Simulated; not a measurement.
# O4I2BeGd2, r2SCAN: a self-consistent calculation at fixed positions

Program: an electronic-structure code (development build), plane waves with its own PAW datasets. The cell is a crystal's, with a point defect. It was generated, and needn't be a real material.

## Input

Lengths are in Å, energies in eV and positions fractional. Keys for the starting density, mixing and convergence are left out.

```yaml
crystal:
  lattice:
    - [5.484394, -0.001817, 0.000445]
    - [2.744303, -6.371097, 0.0011]
    - [-0.000428, 0.000729, -5.28901]
  atoms:
    - { symbol: O, position: [0.253542, 0.009321, 0.99046] }
    - { symbol: O, position: [0.739491, 0.002957, 0.503517] }
    - { symbol: O, position: [0.734372, 0.01832, 0.008623] }
    - { symbol: O, position: [0.223604, 0.006459, 0.496254] }
    - { symbol: I, position: [0.751384, 0.505489, 0.769158] }
    - { symbol: I, position: [0.251999, 0.490438, 0.258735] }
    - { symbol: Be, position: [0.93904, 0.131708, 0.240881] }
    - { symbol: Gd, position: [0.376686, 0.213258, 0.740515] }
    - { symbol: Gd, position: [0.615503, 0.808043, 0.261868] }
kpoints:
  mp_grid: { grid: [4, 3, 4], shift: [0.5, 0.5, 0.0] }
magnetization:
  spin_polarized: false
scf:
  occupations: { method: fermi_dirac }
  lower_state_search: standard
hamiltonian:
  pseudopotentials: { kind: paw }
  xc: r2scan
total_charge: -2
basis:
  ecutwfc: 500
```

## Result

- Free energy: -36089.3499 eV per cell, -4009.9278 eV per atom (its zero depends on the PAW datasets)
- Energy extrapolated to zero smearing: -36089.1823 eV per cell
- Valence electrons: 98
- k-points at the start of the run: 24
- Spin: not polarised

Electrons near each atom are the smooth valence density's integral over a sphere (radii in Å: O 0.95, I 1.40, Be 1.31, Gd 1.40). The spheres may overlap, only waves up to 11 Å⁻¹ are summed, and the values aren't ionic charges.

| Atom | Electrons |
|---|---|
| O 1 | 5.63 |
| O 2 | 5.65 |
| O 3 | 5.63 |
| O 4 | 5.62 |
| I 5 | 15.30 |
| I 6 | 15.31 |
| Be 7 | 1.48 |
| Gd 8 | 16.01 |
| Gd 9 | 16.03 |

Long-wave Fourier components of the smooth valence density, as its integral over the cell times exp(-iG·r), in electrons:

| h k l | d, Å | Re | Im |
|---|---|---|---|
| 0 1 0 | 6.370 | 3.56 | -3.28 |
| 0 0 1 | 5.289 | -0.97 | -1.07 |
| 1 1 0 | 5.039 | -24.9 | 0.74 |
| 1 0 0 | 5.036 | -20.1 | -0.18 |
| 0 1 -1 | 4.070 | -24.3 | 1.41 |
| 0 1 1 | 4.069 | 21.6 | -2.81 |
| 1 1 -1 | 3.649 | -10.8 | -2.15 |
| 1 1 1 | 3.648 | 12.2 | -2.02 |
| 1 0 -1 | 3.647 | 6.58 | 1.75 |
| 1 0 1 | 3.647 | -6.30 | 2.08 |
| 1 2 0 | 3.359 | 7.78 | -0.89 |
| 1 -1 0 | 3.357 | 11.2 | 1.26 |
| 0 2 0 | 3.185 | 21.9 | 0.30 |
| 1 2 -1 | 2.836 | 38.1 | 0.20 |

This state isn't known to be the ground state.
